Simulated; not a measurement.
# C2Tm, PBE with spin-orbit coupling: a self-consistent calculation at fixed positions

Program: an electronic-structure code (development build), plane waves with its own PAW datasets. The cell is a known structure type with other elements put in, at an estimated volume. It was generated, and needn't be a real material.

## Input

Lengths are in Å, energies in eV and positions fractional. Keys for the starting density, mixing and convergence are left out.

```yaml
crystal:
  lattice:
    - [0.0, 3.615077, 0.0]
    - [3.615077, 0.0, 0.0]
    - [1.807538, 1.807538, -3.049914]
  atoms:
    - { symbol: C, position: [0.396, 0.396, 0.208] }
    - { symbol: C, position: [0.604, 0.604, 0.792] }
    - { symbol: Tm, position: [0.0, 0.0, 0.0], spin: 2, spin_axis: [0.43518, -0.55494, 0.70899] }
kpoints:
  mp_grid: { grid: [6, 6, 6], shift: [0.0, 0.0, 0.5] }
magnetization:
  noncollinear: true
  spin_orbit: true
scf:
  occupations: { method: fermi_dirac }
hamiltonian:
  pseudopotentials: { kind: paw_fr }
  xc: pbe
basis:
  ecutwfc: 420
```

## Result

- Free energy: -13429.1119 eV per cell, -4476.3706 eV per atom (its zero depends on the PAW datasets)
- Energy extrapolated to zero smearing: -13429.0164 eV per cell
- Valence electrons: 31
- k-points at the start of the run: 108
- Spin: spinor wavefunctions
- Total spin moment of the cell: about (0.0, 0.0, 1.1) μB

Electrons near each atom are the smooth valence density's integral over a sphere (radii in Å: C 1.06, Tm 1.40). The spheres may overlap, only waves up to 11 Å⁻¹ are summed, and the values aren't ionic charges. The spin moments are the program's own, under a smooth weight round each atom that overlaps its neighbours', so an atom can show some of a neighbour's spin and they needn't add up to the total.

| Atom | Electrons | Spin moment (x, y, z), μB |
|---|---|---|
| C 1 | 4.30 | 0.00, 0.00, -0.01 |
| C 2 | 4.30 | 0.00, 0.00, -0.01 |
| Tm 3 | 20.90 | 0.01, -0.01, 1.08 |

Long-wave Fourier components of the smooth valence density, as its integral over the cell times exp(-iG·r), in electrons:

| h k l | d, Å | Re | Im |
|---|---|---|---|
| 0 1 0 | 3.110 | 12.2 | 0.00 |
| 1 0 0 | 3.110 | 12.2 | 0.00 |
| 0 1 1 | 3.110 | 12.2 | 0.00 |
| 1 0 1 | 3.110 | 12.2 | 0.00 |
| 0 0 1 | 3.050 | 16.9 | 0.00 |
| 1 -1 0 | 2.556 | 18.2 | 0.00 |
| 1 1 1 | 2.556 | 18.2 | 0.00 |
| 1 1 0 | 1.959 | 12.0 | 0.00 |
| 1 -1 1 | 1.959 | 12.0 | 0.00 |
| 1 -1 -1 | 1.959 | 12.0 | 0.00 |
| 1 1 2 | 1.959 | 12.0 | 0.00 |
| 0 2 1 | 1.808 | 12.3 | 0.00 |
| 2 0 1 | 1.808 | 12.3 | 0.00 |
| 0 1 -1 | 1.772 | 10.7 | 0.00 |

This state isn't known to be the ground state. An open f shell has many self-consistent states, and a run often ends in a higher one.
